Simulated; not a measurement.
# MnCs2F6, r2SCAN +U: a self-consistent calculation at fixed positions

Program: an electronic-structure code (development build), plane waves with its own PAW datasets. The cell is a known structure type with other elements put in, at an estimated volume. It was generated, and needn't be a real material.

## Input

Lengths are in Å, energies in eV and positions fractional. Keys for the starting density, mixing and convergence are left out.

```yaml
crystal:
  lattice:
    - [0.0, 4.47035689, 4.47035689]
    - [4.47035689, 0.0, 4.47035689]
    - [4.47035689, 4.47035689, 0.0]
  atoms:
    - { symbol: Mn, position: [0.0, 0.0, 0.0], spin: 3.0 }
    - { symbol: Cs, position: [0.25, 0.25, 0.25] }
    - { symbol: Cs, position: [0.75, 0.75, 0.75] }
    - { symbol: F, position: [0.794902977, 0.205097023, 0.205097023] }
    - { symbol: F, position: [0.205097023, 0.794902977, 0.794902977] }
    - { symbol: F, position: [0.205097023, 0.794902977, 0.205097023] }
    - { symbol: F, position: [0.794902977, 0.205097023, 0.794902977] }
    - { symbol: F, position: [0.205097023, 0.205097023, 0.794902977] }
    - { symbol: F, position: [0.794902977, 0.794902977, 0.205097023] }
kpoints:
  mp_grid: { grid: [4, 4, 4], shift: [0.0, 0.0, 0.0] }
magnetization:
  spin_polarized: true
scf:
  occupations: { method: fermi_dirac, width: 0.0644 }
hamiltonian:
  pseudopotentials: { kind: paw }
  xc: r2scan
  hubbard:
    projectors: all-electron-ortho-atomic
    sites: [{ species: Mn, l: d, u_eff: 5.15 }]
basis:
  ecutwfc: 500
```

## Result

- Free energy: -20140.9891 eV per cell, -2237.8877 eV per atom (its zero depends on the PAW datasets)
- Energy extrapolated to zero smearing: -20140.9891 eV per cell
- Valence electrons: 75
- k-points at the start of the run: 8
- Spin: collinear
- Total spin moment of the cell: about 3.0 μB

Electrons near each atom are the smooth valence density's integral over a sphere (radii in Å: Mn 1.40, Cs 1.40, F 0.96). The spheres may overlap, only waves up to 11 Å⁻¹ are summed, and the values aren't ionic charges. The spin moments are the program's own, from other spheres that don't overlap.

| Atom | Electrons | Spin moment, μB |
|---|---|---|
| Mn 1 | 16.11 | 2.71 |
| Cs 2 | 6.68 | 0.00 |
| Cs 3 | 6.68 | 0.00 |
| F 4 | 6.74 | -0.02 |
| F 5 | 6.74 | -0.02 |
| F 6 | 6.74 | -0.02 |
| F 7 | 6.74 | -0.02 |
| F 8 | 6.74 | -0.02 |
| F 9 | 6.74 | -0.02 |

Eigenvalues of the Hubbard occupation matrices (spin up; spin down):

- Mn 1 3d: 0.45 0.45 0.99 0.99 0.99; 0.10 0.10 0.10 0.26 0.26

Long-wave Fourier components of the smooth valence density, as its integral over the cell times exp(-iG·r), in electrons:

| h k l | d, Å | Re | Im |
|---|---|---|---|
| 0 0 1 | 5.162 | 23.5 | 0.00 |
| 0 1 0 | 5.162 | 23.5 | 0.00 |
| 1 0 0 | 5.162 | 23.5 | 0.00 |
| 1 1 1 | 5.162 | 23.5 | 0.00 |
| 0 1 1 | 4.470 | 16.2 | 0.00 |
| 1 0 1 | 4.470 | 16.2 | 0.00 |
| 1 1 0 | 4.470 | 16.2 | 0.00 |
| 0 1 -1 | 3.161 | 9.11 | 0.00 |
| 1 0 -1 | 3.161 | 9.11 | 0.00 |
| 1 1 2 | 3.161 | 9.11 | 0.00 |
| 1 2 1 | 3.161 | 9.11 | 0.00 |
| 1 -1 0 | 3.161 | 9.11 | 0.00 |
| 2 1 1 | 3.161 | 9.11 | 0.00 |
| 0 1 2 | 2.696 | 7.35 | 0.00 |

This state isn't known to be the ground state.
